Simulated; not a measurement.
# Eu3Ga4Ni4, revPBE: a self-consistent calculation at fixed positions

Program: an electronic-structure code (development build), plane waves with its own PAW datasets. The cell matches entry 1524287 of the Crystallography Open Database, at 1.045 times its volume per atom.

## Input

Lengths are in Å, energies in eV and positions fractional. Keys for the starting density, mixing and convergence are left out.

```yaml
crystal:
  lattice:
    - [-3.807975, 3.807975, 3.807975]
    - [3.807975, -3.807975, 3.807975]
    - [3.807975, 3.807975, -3.807975]
  atoms:
    - { symbol: Eu, position: [0.0, 0.5, 0.5] }
    - { symbol: Eu, position: [0.5, 0.0, 0.5] }
    - { symbol: Eu, position: [0.5, 0.5, 0.0] }
    - { symbol: Ga, position: [0.58, 0.58, 0.58] }
    - { symbol: Ga, position: [0.42, 0.0, 0.0] }
    - { symbol: Ga, position: [0.0, 0.0, 0.42] }
    - { symbol: Ga, position: [0.0, 0.42, 0.0] }
    - { symbol: Ni, position: [0.24, 0.24, 0.24] }
    - { symbol: Ni, position: [0.76, 0.0, 0.0] }
    - { symbol: Ni, position: [0.0, 0.0, 0.76] }
    - { symbol: Ni, position: [0.0, 0.76, 0.0] }
kpoints:
  mp_grid: { grid: [4, 4, 4], shift: [0.5, 0.5, 0.5] }
magnetization:
  spin_polarized: false
scf:
  occupations: { method: fermi_dirac }
  lower_state_search: "off"
hamiltonian:
  pseudopotentials: { kind: paw }
  xc: revpbe
basis:
  ecutwfc: 420
```

## Result

- Free energy: -64828.7696 eV per cell, -5893.5245 eV per atom (its zero depends on the PAW datasets)
- Energy extrapolated to zero smearing: -64827.4748 eV per cell
- Valence electrons: 175
- k-points at the start of the run: 6
- Spin: not polarised

Electrons near each atom are the smooth valence density's integral over a sphere (radii in Å: Eu 1.40, Ga 1.40, Ni 1.38). The spheres may overlap, only waves up to 11 Å⁻¹ are summed, and the values aren't ionic charges.

| Atom | Electrons |
|---|---|
| Eu 1 | 14.76 |
| Eu 2 | 14.76 |
| Eu 3 | 14.76 |
| Ga 4 | 12.09 |
| Ga 5 | 12.09 |
| Ga 6 | 12.09 |
| Ga 7 | 12.09 |
| Ni 8 | 17.68 |
| Ni 9 | 17.68 |
| Ni 10 | 17.68 |
| Ni 11 | 17.68 |

Long-wave Fourier components of the smooth valence density, as its integral over the cell times exp(-iG·r), in electrons:

| h k l | d, Å | Re | Im |
|---|---|---|---|
| 0 0 1 | 5.385 | 23.9 | 0.00 |
| 0 1 0 | 5.385 | 23.9 | 0.00 |
| 0 1 -1 | 5.385 | 23.9 | 0.00 |
| 1 0 0 | 5.385 | 23.9 | 0.00 |
| 1 0 -1 | 5.385 | 23.9 | 0.00 |
| 1 -1 0 | 5.385 | 23.9 | 0.00 |
| 1 1 -1 | 3.808 | 2.47 | 0.00 |
| 1 -1 1 | 3.808 | 2.47 | 0.00 |
| 1 -1 -1 | 3.808 | 2.47 | 0.00 |
| 1 1 0 | 3.109 | -10.2 | 9.27 |
| 0 1 1 | 3.109 | -10.2 | 9.27 |
| 0 1 -2 | 3.109 | -10.2 | 9.27 |
| 0 2 -1 | 3.109 | -10.2 | -9.27 |
| 1 0 1 | 3.109 | -10.2 | 9.27 |

This state isn't known to be the ground state.
